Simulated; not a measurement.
# Ca4H4Br4, PBEsol: a self-consistent calculation at fixed positions

Program: an electronic-structure code (development build), plane waves with its own PAW datasets. The cell is strained, with displaced atoms. It was generated, and needn't be a real material.

## Input

Lengths are in Å, energies in eV and positions fractional. Keys for the starting density, mixing and convergence are left out.

```yaml
crystal:
  lattice:
    - [7.578382, -0.017578, 0.003223]
    - [-0.008789, 3.777752, -0.002269]
    - [0.003304, -0.004654, 7.745609]
  atoms:
    - { symbol: Ca, position: [0.998614, 0.454641, 0.118857] }
    - { symbol: Ca, position: [0.51583, 0.480545, 0.151019] }
    - { symbol: Ca, position: [0.239667, 0.96285, 0.849767] }
    - { symbol: Ca, position: [0.759985, 0.023478, 0.849207] }
    - { symbol: H, position: [0.00481, 0.006963, 0.004994] }
    - { symbol: H, position: [0.494096, 0.94087, 0.000998] }
    - { symbol: H, position: [0.23823, 0.49456, 0.984183] }
    - { symbol: H, position: [0.721495, 0.533602, 0.009328] }
    - { symbol: Br, position: [0.014336, 0.534433, 0.668145] }
    - { symbol: Br, position: [0.483912, 0.463455, 0.648592] }
    - { symbol: Br, position: [0.266212, 0.008717, 0.361184] }
    - { symbol: Br, position: [0.778787, 0.094019, 0.321429] }
kpoints:
  mp_grid: { grid: [3, 5, 3], shift: [0.0, 0.5, 0.5] }
magnetization:
  spin_polarized: false
scf:
  occupations: { method: cold, width: 0.0737 }
  lower_state_search: "off"
hamiltonian:
  pseudopotentials: { kind: paw }
  xc: pbesol
basis:
  ecutwfc: 420
```

## Result

- Free energy: -18198.0225 eV per cell, -1516.5019 eV per atom (its zero depends on the PAW datasets)
- Energy extrapolated to zero smearing: -18198.0225 eV per cell
- Valence electrons: 72
- k-points at the start of the run: 23
- Spin: not polarised

Electrons near each atom are the smooth valence density's integral over a sphere (radii in Å: Ca 1.40, H 0.66, Br 1.40). The spheres may overlap, only waves up to 11 Å⁻¹ are summed, and the values aren't ionic charges.

| Atom | Electrons |
|---|---|
| Ca 1 | 8.63 |
| Ca 2 | 8.55 |
| Ca 3 | 8.57 |
| Ca 4 | 8.46 |
| H 5 | 0.72 |
| H 6 | 0.67 |
| H 7 | 0.69 |
| H 8 | 0.70 |
| Br 9 | 6.12 |
| Br 10 | 6.08 |
| Br 11 | 6.06 |
| Br 12 | 6.14 |

Long-wave Fourier components of the smooth valence density, as its integral over the cell times exp(-iG·r), in electrons:

| h k l | d, Å | Re | Im |
|---|---|---|---|
| 0 0 1 | 7.746 | 12.6 | 1.16 |
| 1 0 0 | 7.578 | 1.50 | -0.45 |
| 1 0 1 | 5.419 | 4.58 | 3.83 |
| 1 0 -1 | 5.415 | -0.13 | 0.42 |
| 0 0 2 | 3.873 | -8.97 | -0.44 |
| 2 0 0 | 3.789 | 0.25 | 0.69 |
| 0 1 0 | 3.778 | -0.49 | -4.23 |
| 1 0 2 | 3.450 | 2.16 | -0.62 |
| 1 0 -2 | 3.447 | -0.14 | -2.51 |
| 2 0 1 | 3.405 | 1.67 | -9.71 |
| 2 0 -1 | 3.403 | 0.04 | 5.34 |
| 0 1 -1 | 3.397 | 3.53 | -7.43 |
| 0 1 1 | 3.394 | -4.89 | 7.62 |
| 1 -1 0 | 3.387 | -2.74 | -0.50 |

This state isn't known to be the ground state.
